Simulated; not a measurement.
# Mg3NF3, a composed functional: a self-consistent calculation at fixed positions

Program: an electronic-structure code (development build), plane waves with its own PAW datasets. The cell is disordered. It was generated, and needn't be a real material.

## Input

Lengths are in Å, energies in eV and positions fractional. Keys for the starting density, mixing and convergence are left out.

```yaml
crystal:
  lattice:
    - [3.894308, -0.19809, -0.503869]
    - [-0.289658, 4.309093, 0.553666]
    - [-0.761894, -0.018371, 4.786037]
  atoms:
    - { symbol: Mg, position: [0.314323, 0.485042, 0.04005] }
    - { symbol: Mg, position: [0.617857, 0.051804, 0.877033] }
    - { symbol: Mg, position: [0.969133, 0.001779, 0.485096] }
    - { symbol: "N", position: [0.414685, 0.754028, 0.434405] }
    - { symbol: F, position: [0.853435, 0.403694, 0.183824] }
    - { symbol: F, position: [0.123351, 0.895074, 0.117347] }
    - { symbol: F, position: [0.83189, 0.542552, 0.692247] }
kpoints:
  mp_grid: { grid: [5, 4, 4], shift: [0.0, 0.0, 0.0] }
magnetization:
  spin_polarized: false
scf:
  occupations: { method: gaussian, width: 0.0211 }
  lower_state_search: "off"
hamiltonian:
  pseudopotentials: { kind: paw }
  xc: { exchange: rpbe, correlation: pbe }
basis:
  ecutwfc: 420
```

## Result

- Free energy: -8594.7766 eV per cell, -1227.8252 eV per atom (its zero depends on the PAW datasets)
- Energy extrapolated to zero smearing: -8594.7766 eV per cell
- Valence electrons: 56
- k-points at the start of the run: 42
- Spin: not polarised

Electrons near each atom are the smooth valence density's integral over a sphere (radii in Å: Mg 1.40, N 1.02, F 0.96). The spheres may overlap, only waves up to 11 Å⁻¹ are summed, and the values aren't ionic charges.

| Atom | Electrons |
|---|---|
| Mg 1 | 9.22 |
| Mg 2 | 9.13 |
| Mg 3 | 9.23 |
| N 4 | 4.61 |
| F 5 | 6.78 |
| F 6 | 6.76 |
| F 7 | 6.72 |

Long-wave Fourier components of the smooth valence density, as its integral over the cell times exp(-iG·r), in electrons:

| h k l | d, Å | Re | Im |
|---|---|---|---|
| 0 0 1 | 4.626 | 6.58 | -2.72 |
| 0 1 0 | 4.294 | 1.55 | 2.61 |
| 1 0 0 | 3.753 | 6.27 | 3.34 |
| 1 0 -1 | 3.396 | 1.19 | 0.12 |
| 0 1 1 | 3.317 | -5.18 | -2.78 |
| 0 1 -1 | 3.001 | -6.81 | -6.86 |
| 1 -1 0 | 2.977 | -3.80 | 0.97 |
| 1 -1 -1 | 2.905 | -8.29 | 3.41 |
| 1 1 0 | 2.696 | 7.99 | 1.51 |
| 1 0 1 | 2.593 | -14.7 | -10.2 |
| 1 1 -1 | 2.474 | 1.63 | 19.9 |
| 0 0 2 | 2.313 | 7.46 | -4.68 |
| 1 0 -2 | 2.260 | 3.31 | 0.26 |
| 1 -1 1 | 2.232 | -6.15 | -0.87 |

This state isn't known to be the ground state.
